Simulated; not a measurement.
# Sb2K4Be, r2SCAN: a self-consistent calculation at fixed positions

Program: an electronic-structure code (development build), plane waves with its own PAW datasets. The cell is a known structure type with other elements put in, at an estimated volume. It was generated, and needn't be a real material.

## Input

Lengths are in Å, energies in eV and positions fractional. Keys for the starting density, mixing and convergence are left out.

```yaml
crystal:
  lattice:
    - [5.759839, 0.0, 0.0]
    - [-2.879919, 4.988167, 0.0]
    - [0.0, -3.325441, 8.634944]
  atoms:
    - { symbol: Sb, position: [0.07885, 0.1577, 0.23655] }
    - { symbol: Sb, position: [0.92115, 0.8423, 0.76345] }
    - { symbol: K, position: [0.37662, 0.75324, 0.12986] }
    - { symbol: K, position: [0.62338, 0.24676, 0.87014] }
    - { symbol: K, position: [0.20862, 0.41724, 0.62586] }
    - { symbol: K, position: [0.79138, 0.58276, 0.37414] }
    - { symbol: Be, position: [0.0, 0.0, 0.0] }
kpoints:
  mp_grid: { grid: [4, 4, 2], shift: [0.0, 0.5, 0.0] }
magnetization:
  spin_polarized: false
scf:
  occupations: { method: fermi_dirac }
  lower_state_search: "off"
hamiltonian:
  pseudopotentials: { kind: paw }
  xc: r2scan
basis:
  ecutwfc: 500
```

## Result

- Free energy: -19264.1843 eV per cell, -2752.0263 eV per atom (its zero depends on the PAW datasets)
- Energy extrapolated to zero smearing: -19264.1842 eV per cell
- Valence electrons: 68
- k-points at the start of the run: 12
- Spin: not polarised

Electrons near each atom are the smooth valence density's integral over a sphere (radii in Å: Sb 1.40, K 1.40, Be 1.31). The spheres may overlap, only waves up to 11 Å⁻¹ are summed, and the values aren't ionic charges.

| Atom | Electrons |
|---|---|
| Sb 1 | 13.39 |
| Sb 2 | 13.39 |
| K 3 | 7.84 |
| K 4 | 7.84 |
| K 5 | 7.85 |
| K 6 | 7.85 |
| Be 7 | 2.43 |

Long-wave Fourier components of the smooth valence density, as its integral over the cell times exp(-iG·r), in electrons:

| h k l | d, Å | Re | Im |
|---|---|---|---|
| 0 0 1 | 8.635 | 3.82 | 0.00 |
| 1 0 0 | 4.898 | 16.6 | 0.00 |
| 0 1 -1 | 4.898 | 16.6 | 0.00 |
| 1 -1 0 | 4.898 | 16.6 | 0.00 |
| 1 -1 1 | 4.655 | 2.92 | 0.00 |
| 0 1 0 | 4.655 | 2.92 | 0.00 |
| 1 0 -1 | 4.655 | 2.92 | 0.00 |
| 0 0 2 | 4.317 | -22.7 | 0.00 |
| 1 0 1 | 3.952 | -13.9 | 0.00 |
| 0 1 -2 | 3.952 | -13.9 | 0.00 |
| 1 -1 -1 | 3.952 | -13.9 | 0.00 |
| 1 0 -2 | 3.593 | 4.49 | 0.00 |
| 1 -1 2 | 3.593 | 4.49 | 0.00 |
| 0 1 1 | 3.593 | 4.49 | 0.00 |

This state isn't known to be the ground state.
